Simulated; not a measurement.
# Sc6Pd2, HSE06: a self-consistent calculation at fixed positions

Program: an electronic-structure code (development build), plane waves with its own PAW datasets. The cell is a known structure type with other elements put in, at an estimated volume. It was generated, and needn't be a real material.

## Input

Lengths are in Å, energies in eV and positions fractional. Keys for the starting density, mixing and convergence are left out.

```yaml
crystal:
  lattice:
    - [5.25802526, 0.0, 0.0]
    - [0.0, 5.25802526, 0.0]
    - [0.0, 0.0, 5.25802526]
  atoms:
    - { symbol: Sc, position: [0.25, 0.0, 0.5] }
    - { symbol: Sc, position: [0.5, 0.75, 0.0] }
    - { symbol: Sc, position: [0.75, 0.0, 0.5] }
    - { symbol: Sc, position: [0.5, 0.25, 0.0] }
    - { symbol: Sc, position: [0.0, 0.5, 0.75] }
    - { symbol: Sc, position: [0.0, 0.5, 0.25] }
    - { symbol: Pd, position: [0.0, 0.0, 0.0] }
    - { symbol: Pd, position: [0.5, 0.5, 0.5] }
kpoints:
  mp_grid: { grid: [2, 2, 2], shift: [0, 0, 0] }
magnetization:
  spin_polarized: false
scf:
  occupations: { method: fermi_dirac }
hamiltonian:
  pseudopotentials: { kind: paw }
  xc: hse06
basis:
  ecutwfc: 420
```

## Result

The hybrid ran on the mesh above. Its free energy and density were then corrected to a 4×4×4 mesh, by adding the change that a PBE run showed between the two meshes.

- Free energy: -26767.6334 eV per cell, -3345.9542 eV per atom (its zero depends on the PAW datasets)
- Valence electrons: 102
- k-points at the start of the run: 4
- Spin: not polarised

Electrons near each atom are the smooth valence density's integral over a sphere (radii in Å: Sc 1.40, Pd 1.40). The spheres may overlap, only waves up to 11 Å⁻¹ are summed, and the values aren't ionic charges.

| Atom | Electrons |
|---|---|
| Sc 1 | 9.69 |
| Sc 2 | 9.69 |
| Sc 3 | 9.69 |
| Sc 4 | 9.69 |
| Sc 5 | 9.69 |
| Sc 6 | 9.69 |
| Pd 7 | 17.49 |
| Pd 8 | 17.49 |

Long-wave Fourier components of the smooth valence density, as its integral over the cell times exp(-iG·r), in electrons:

| h k l | d, Å | Re | Im |
|---|---|---|---|
| 0 1 1 | 3.718 | 12.2 | 0.00 |
| 0 1 -1 | 3.718 | 12.2 | 0.00 |
| 1 0 1 | 3.718 | 12.2 | 0.00 |
| 1 0 -1 | 3.718 | 12.2 | 0.00 |
| 1 1 0 | 3.718 | 12.2 | 0.00 |
| 1 -1 0 | 3.718 | 12.2 | 0.00 |
| 0 0 2 | 2.629 | 31.8 | 0.00 |
| 0 2 0 | 2.629 | 31.8 | 0.00 |
| 2 0 0 | 2.629 | 31.8 | 0.00 |
| 0 1 2 | 2.352 | 19.6 | 0.00 |
| 0 1 -2 | 2.352 | 19.6 | 0.00 |
| 0 2 1 | 2.352 | -19.6 | 0.00 |
| 0 2 -1 | 2.352 | -19.6 | 0.00 |
| 1 0 2 | 2.352 | -19.6 | 0.00 |

This state isn't known to be the ground state.
